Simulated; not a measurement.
# SbFeNa3O6, r2SCAN +U: a self-consistent calculation at fixed positions

Program: an electronic-structure code (development build), plane waves with its own PAW datasets. The cell is a crystal's, with a point defect. It was generated, and needn't be a real material.

## Input

Lengths are in Å, energies in eV and positions fractional. Keys for the starting density, mixing and convergence are left out.

```yaml
crystal:
  lattice:
    - [2.709831, 4.72975, -0.012677]
    - [2.698183, -4.723019, 0.007003]
    - [1.813901, 0.013721, -5.489695]
  atoms:
    - { symbol: Sb, position: [0.999951, 0.006237, 0.998701] }
    - { symbol: Fe, position: [0.330758, 0.661633, 0.998928] }
    - { symbol: Na, position: [0.515239, 0.503858, 0.502438] }
    - { symbol: Na, position: [0.841207, 0.177168, 0.494926] }
    - { symbol: Na, position: [0.175045, 0.832571, 0.494375] }
    - { symbol: O, position: [0.619908, 0.932386, 0.199206] }
    - { symbol: O, position: [0.061534, 0.376346, 0.794215] }
    - { symbol: O, position: [0.372956, 0.070543, 0.795431] }
    - { symbol: O, position: [0.933389, 0.630398, 0.197831] }
    - { symbol: O, position: [0.734651, 0.742711, 0.804593] }
    - { symbol: O, position: [0.256321, 0.259768, 0.206089] }
kpoints:
  mp_grid: { grid: [4, 4, 4], shift: [0.0, 0.5, 0.0] }
magnetization:
  spin_polarized: false
scf:
  occupations: { method: fermi_dirac }
  lower_state_search: "off"
hamiltonian:
  pseudopotentials: { kind: paw }
  xc: r2scan
  hubbard:
    projectors: all-electron-ortho-atomic
    sites: [{ species: Fe, l: d, u: 1.96, j: 0.86 }]
basis:
  ecutwfc: 500
```

## Result

- Free energy: -18860.0848 eV per cell, -1714.5532 eV per atom (its zero depends on the PAW datasets)
- Energy extrapolated to zero smearing: -18859.9345 eV per cell
- Valence electrons: 94
- k-points at the start of the run: 32
- Spin: not polarised

Electrons near each atom are the smooth valence density's integral over a sphere (radii in Å: Sb 1.40, Fe 1.40, Na 1.40, O 0.95). The spheres may overlap, only waves up to 11 Å⁻¹ are summed, and the values aren't ionic charges.

| Atom | Electrons |
|---|---|
| Sb 1 | 13.68 |
| Fe 2 | 15.31 |
| Na 3 | 8.42 |
| Na 4 | 8.39 |
| Na 5 | 8.38 |
| O 6 | 5.63 |
| O 7 | 5.63 |
| O 8 | 5.63 |
| O 9 | 5.64 |
| O 10 | 5.60 |
| O 11 | 5.59 |

Eigenvalues of the Hubbard occupation matrices (for one spin):

- Fe 2 3d: 0.31 0.35 0.76 0.85 0.88

Long-wave Fourier components of the smooth valence density, as its integral over the cell times exp(-iG·r), in electrons:

| h k l | d, Å | Re | Im |
|---|---|---|---|
| 0 0 1 | 5.488 | 12.6 | -0.20 |
| 1 -1 0 | 4.726 | 7.39 | 11.9 |
| 1 0 0 | 4.513 | 6.12 | -11.3 |
| 0 1 0 | 4.509 | 5.29 | 10.8 |
| 1 0 1 | 4.089 | 5.76 | -11.3 |
| 0 1 1 | 4.075 | 6.09 | 10.7 |
| 1 -1 1 | 3.589 | 4.99 | 11.5 |
| 1 -1 -1 | 3.574 | 5.31 | 11.1 |
| 0 1 -1 | 3.092 | 2.45 | 10.2 |
| 1 0 -1 | 3.089 | 2.74 | -9.42 |
| 0 0 2 | 2.744 | 17.1 | 0.82 |
| 1 0 2 | 2.703 | 2.44 | -7.89 |
| 0 1 2 | 2.695 | 1.35 | 9.69 |
| 2 -1 0 | 2.687 | -4.19 | 2.07 |

This state isn't known to be the ground state.
